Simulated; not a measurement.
# Sc, a composed functional: a self-consistent calculation at fixed positions

Program: an electronic-structure code (development build), plane waves with its own PAW datasets. The system is an isolated atom, molecule or cluster in a periodic box.

## Input

Lengths are in Å, energies in eV and positions fractional. Keys for the starting density, mixing and convergence are left out.

```yaml
crystal:
  lattice:
    - [10.370966, 0.0, 0.0]
    - [0.0, 10.370966, 0.0]
    - [0.0, 0.0, 10.370966]
  atoms:
    - { symbol: Sc, position: [0.5, 0.5, 0.5], spin: 1.0 }
kpoints:
  mp_grid: { grid: [1, 1, 1], shift: [0, 0, 0] }
magnetization:
  spin_polarized: true
scf:
  occupations: { method: gaussian, width: 0.0673 }
hamiltonian:
  pseudopotentials: { kind: paw }
  xc:
    exchange: pbe
    correlation: pbe
    exx: [{ coeff: 0.378, omega: 1.172 }, { coeff: 0.116 }]
basis:
  ecutwfc: 420
```

## Result

- Free energy: -2132.5487 eV per cell, -2132.5487 eV per atom (its zero depends on the PAW datasets)
- Valence electrons: 11
- Spin: collinear
- Total spin moment of the cell: about 1.0 μB

Electrons near each atom are the smooth valence density's integral over a sphere (radii in Å: Sc 1.40). The spheres may overlap, only waves up to 11 Å⁻¹ are summed, and the values aren't ionic charges. The spin moments are the program's own, from other spheres that don't overlap.

| Atom | Electrons | Spin moment, μB |
|---|---|---|
| Sc 1 | 9.21 | 1.00 |

Long-wave Fourier components of the smooth valence density, as its integral over the cell times exp(-iG·r), in electrons:

| h k l | d, Å | Re | Im |
|---|---|---|---|
| 0 0 1 | 10.371 | -10.2 | 0.00 |
| 0 1 0 | 10.371 | -10.2 | 0.00 |
| 1 0 0 | 10.371 | -10.2 | 0.00 |
| 0 1 1 | 7.333 | 9.60 | 0.00 |
| 0 1 -1 | 7.333 | 9.60 | 0.00 |
| 1 0 1 | 7.333 | 9.58 | 0.00 |
| 1 0 -1 | 7.333 | 9.58 | 0.00 |
| 1 1 0 | 7.333 | 9.60 | 0.00 |
| 1 -1 0 | 7.333 | 9.60 | 0.00 |
| 1 1 1 | 5.988 | -9.05 | 0.00 |
| 1 1 -1 | 5.988 | -9.05 | 0.00 |
| 1 -1 1 | 5.988 | -9.05 | 0.00 |
| 1 -1 -1 | 5.988 | -9.05 | 0.00 |
| 0 0 2 | 5.186 | 8.59 | 0.00 |

This state isn't known to be the ground state.
